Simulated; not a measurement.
# KNO3ZrF6Li2, r2SCAN: a self-consistent calculation at fixed positions

Program: an electronic-structure code (development build), plane waves with its own PAW datasets. The cell is a stack of two films. It was generated, and needn't be a real material.

## Input

Lengths are in Å, energies in eV and positions fractional. Keys for the starting density, mixing and convergence are left out.

```yaml
crystal:
  lattice:
    - [4.293459, 0.018836, -0.131129]
    - [-0.02183, -5.05283, 0.096369]
    - [-0.228991, -0.145226, 7.845502]
  atoms:
    - { symbol: K, position: [0.397727, 0.005129, 0.181543] }
    - { symbol: "N", position: [0.961331, 0.503309, 0.23672] }
    - { symbol: O, position: [0.877342, 0.72167, 0.296134] }
    - { symbol: O, position: [0.178453, 0.505929, 0.130729] }
    - { symbol: O, position: [0.87618, 0.301363, 0.295562] }
    - { symbol: Zr, position: [0.779531, 0.324016, 0.550795] }
    - { symbol: F, position: [0.028797, 0.972484, 0.909522] }
    - { symbol: F, position: [0.02995, 0.002449, 0.541634] }
    - { symbol: F, position: [0.025637, 0.48383, 0.721775] }
    - { symbol: F, position: [0.521733, 0.660279, 0.538834] }
    - { symbol: F, position: [0.520859, 0.151127, 0.716359] }
    - { symbol: F, position: [0.516938, 0.669211, 0.901316] }
    - { symbol: Li, position: [0.278606, 0.829886, 0.71535] }
    - { symbol: Li, position: [0.278786, 0.325152, 0.901571] }
kpoints:
  mp_grid: { grid: [4, 4, 3], shift: [0.5, 0.5, 0.5] }
magnetization:
  spin_polarized: false
scf:
  occupations: { method: fermi_dirac }
  lower_state_search: "off"
hamiltonian:
  pseudopotentials: { kind: paw }
  xc: r2scan
basis:
  ecutwfc: 500
```

## Result

- Free energy: -13103.6874 eV per cell, -935.9777 eV per atom (its zero depends on the PAW datasets)
- Energy extrapolated to zero smearing: -13103.6826 eV per cell
- Valence electrons: 92
- k-points at the start of the run: 24
- Spin: not polarised

Electrons near each atom are the smooth valence density's integral over a sphere (radii in Å: K 1.40, N 1.02, O 0.95, Zr 1.40, F 0.96, Li 1.40). The spheres may overlap, only waves up to 11 Å⁻¹ are summed, and the values aren't ionic charges.

| Atom | Electrons |
|---|---|
| K 1 | 7.88 |
| N 2 | 6.90 |
| O 3 | 5.95 |
| O 4 | 5.91 |
| O 5 | 6.31 |
| Zr 6 | 10.66 |
| F 7 | 6.70 |
| F 8 | 6.79 |
| F 9 | 6.80 |
| F 10 | 6.75 |
| F 11 | 6.78 |
| F 12 | 6.72 |
| Li 13 | 3.92 |
| Li 14 | 3.34 |

Long-wave Fourier components of the smooth valence density, as its integral over the cell times exp(-iG·r), in electrons:

| h k l | d, Å | Re | Im |
|---|---|---|---|
| 0 0 1 | 7.831 | -7.96 | 4.99 |
| 0 1 0 | 5.050 | -5.09 | -0.77 |
| 0 1 1 | 4.318 | 4.45 | 9.46 |
| 1 0 0 | 4.288 | 8.65 | 2.08 |
| 0 1 -1 | 4.174 | 0.02 | 2.97 |
| 0 0 2 | 3.915 | -7.53 | -7.02 |
| 1 0 -1 | 3.859 | -5.69 | -6.91 |
| 1 0 1 | 3.670 | -0.94 | -21.9 |
| 1 -1 0 | 3.280 | -8.05 | -0.10 |
| 1 1 0 | 3.257 | 1.89 | -11.5 |
| 0 1 2 | 3.152 | -2.30 | 6.36 |
| 1 -1 -1 | 3.103 | 6.00 | -1.63 |
| 0 1 -2 | 3.040 | 10.8 | 2.62 |
| 1 1 -1 | 3.030 | -7.56 | -2.63 |

This state isn't known to be the ground state.
